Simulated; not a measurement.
# Se8Pt4Lu4, PBE: a self-consistent calculation at fixed positions

Program: an electronic-structure code (development build), plane waves with its own PAW datasets. The cell is a known structure type with other elements put in, then strained and with its atoms displaced. It was generated, and needn't be a real material.

## Input

Lengths are in Å, energies in eV and positions fractional. Keys for the starting density, mixing and convergence are left out.

```yaml
crystal:
  lattice:
    - [6.775586, -0.080272, 0.037945]
    - [-0.089097, 7.453753, 0.012601]
    - [-0.881489, 0.022844, 7.208375]
  atoms:
    - { symbol: Se, position: [0.099575, 0.393456, 0.278772] }
    - { symbol: Se, position: [0.896847, 0.874844, 0.238398] }
    - { symbol: Se, position: [0.919368, 0.629597, 0.722495] }
    - { symbol: Se, position: [0.077635, 0.144071, 0.778366] }
    - { symbol: Se, position: [0.585401, 0.2636, 0.96152] }
    - { symbol: Se, position: [0.427099, 0.754807, 0.496846] }
    - { symbol: Se, position: [0.433044, 0.718117, 0.017803] }
    - { symbol: Se, position: [0.623188, 0.229387, 0.493971] }
    - { symbol: Pt, position: [0.060244, 0.649735, 0.027289] }
    - { symbol: Pt, position: [0.958117, 0.135623, 0.447825] }
    - { symbol: Pt, position: [0.95688, 0.344302, 0.943677] }
    - { symbol: Pt, position: [0.098284, 0.861224, 0.537752] }
    - { symbol: Lu, position: [0.312537, 0.073332, 0.204472] }
    - { symbol: Lu, position: [0.654647, 0.568155, 0.314025] }
    - { symbol: Lu, position: [0.717918, 0.949237, 0.81504] }
    - { symbol: Lu, position: [0.302647, 0.439483, 0.685026] }
kpoints:
  mp_grid: { grid: [3, 3, 3], shift: [0.5, 0.5, 0.0] }
magnetization:
  spin_polarized: false
scf:
  occupations: { method: fermi_dirac }
  lower_state_search: "off"
hamiltonian:
  pseudopotentials: { kind: paw }
  xc: pbe
basis:
  ecutwfc: 420
```

## Result

- Free energy: -152785.6020 eV per cell, -9549.1001 eV per atom (its zero depends on the PAW datasets)
- Energy extrapolated to zero smearing: -152785.4582 eV per cell
- Valence electrons: 300
- k-points at the start of the run: 14
- Spin: not polarised

Electrons near each atom are the smooth valence density's integral over a sphere (radii in Å: Se 1.40, Pt 1.40, Lu 1.40). The spheres may overlap, only waves up to 11 Å⁻¹ are summed, and the values aren't ionic charges.

| Atom | Electrons |
|---|---|
| Se 1 | 15.17 |
| Se 2 | 15.24 |
| Se 3 | 15.30 |
| Se 4 | 15.64 |
| Se 5 | 15.09 |
| Se 6 | 15.24 |
| Se 7 | 15.10 |
| Se 8 | 15.14 |
| Pt 9 | 17.23 |
| Pt 10 | 17.39 |
| Pt 11 | 17.43 |
| Pt 12 | 17.28 |
| Lu 13 | 22.64 |
| Lu 14 | 22.81 |
| Lu 15 | 22.71 |
| Lu 16 | 22.72 |

Long-wave Fourier components of the smooth valence density, as its integral over the cell times exp(-iG·r), in electrons:

| h k l | d, Å | Re | Im |
|---|---|---|---|
| 0 1 0 | 7.452 | -1.39 | -1.85 |
| 0 0 1 | 7.213 | -4.40 | 1.33 |
| 1 0 0 | 6.729 | 25.5 | -2.45 |
| 1 0 -1 | 5.232 | 6.58 | -6.21 |
| 0 1 1 | 5.192 | 0.26 | -4.41 |
| 0 1 -1 | 5.174 | -13.6 | 0.46 |
| 1 -1 0 | 5.053 | 12.6 | 13.6 |
| 1 1 0 | 4.938 | 1.87 | 2.68 |
| 1 0 1 | 4.659 | -2.07 | 14.5 |
| 1 -1 -1 | 4.324 | 9.58 | 9.42 |
| 1 1 -1 | 4.241 | 10.5 | 5.66 |
| 1 -1 1 | 3.975 | -61.1 | -5.84 |
| 1 1 1 | 3.926 | -75.6 | 8.27 |
| 0 2 0 | 3.726 | -8.23 | -10.6 |

This state isn't known to be the ground state.
